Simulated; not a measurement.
# Zr2Pd, a composed functional: a self-consistent calculation at fixed positions

Program: an electronic-structure code (development build), plane waves with its own PAW datasets. The cell is strained, with displaced atoms. It was generated, and needn't be a real material.

## Input

Lengths are in Å, energies in eV and positions fractional. Keys for the starting density, mixing and convergence are left out.

```yaml
crystal:
  lattice:
    - [0.002286, 3.289482, 0.006983]
    - [3.285105, 0.002286, 0.000165]
    - [1.643423, 1.634389, -5.395641]
  atoms:
    - { symbol: Zr, position: [0.400471, 0.418658, 0.314636] }
    - { symbol: Zr, position: [0.614305, 0.630826, 0.724811] }
    - { symbol: Pd, position: [0.981978, 0.968236, 0.993748] }
kpoints:
  mp_grid: { grid: [6, 6, 4], shift: [0.5, 0.0, 0.0] }
magnetization:
  spin_polarized: false
scf:
  occupations: { method: fermi_dirac }
  lower_state_search: "off"
hamiltonian:
  pseudopotentials: { kind: paw }
  xc: { exchange: slater, correlation: lyp }
basis:
  ecutwfc: 420
```

## Result

- Free energy: -14853.5904 eV per cell, -4951.1968 eV per atom (its zero depends on the PAW datasets)
- Energy extrapolated to zero smearing: -14853.5448 eV per cell
- Valence electrons: 42
- k-points at the start of the run: 72
- Spin: not polarised

Electrons near each atom are the smooth valence density's integral over a sphere (radii in Å: Zr 1.40, Pd 1.40). The spheres may overlap, only waves up to 11 Å⁻¹ are summed, and the values aren't ionic charges.

| Atom | Electrons |
|---|---|
| Zr 1 | 10.12 |
| Zr 2 | 10.17 |
| Pd 3 | 17.57 |

Long-wave Fourier components of the smooth valence density, as the integral over the cell of the density times exp(-iG·r), in electrons:

| h k l | d, Å | Re | Im |
|---|---|---|---|
| 0 0 1 | 5.399 | 10.3 | 1.27 |
| 1 0 0 | 3.150 | 2.24 | 1.84 |
| 1 0 1 | 3.143 | 7.27 | 2.64 |
| 0 1 0 | 3.143 | 2.15 | 3.94 |
| 0 1 1 | 3.143 | 7.23 | 4.15 |
| 0 0 2 | 2.700 | 2.14 | 2.97 |
| 1 0 -1 | 2.433 | 16.7 | 1.28 |
| 0 1 -1 | 2.427 | 16.5 | 1.31 |
| 0 1 2 | 2.426 | 17.1 | -0.83 |
| 1 0 2 | 2.423 | 17.6 | -0.73 |
| 1 1 1 | 2.326 | 15.2 | 0.82 |
| 1 -1 0 | 2.323 | 17.1 | 0.12 |
| 1 1 0 | 2.139 | 9.30 | 2.14 |
| 1 -1 -1 | 2.136 | 6.03 | -1.46 |

This state isn't known to be the ground state.
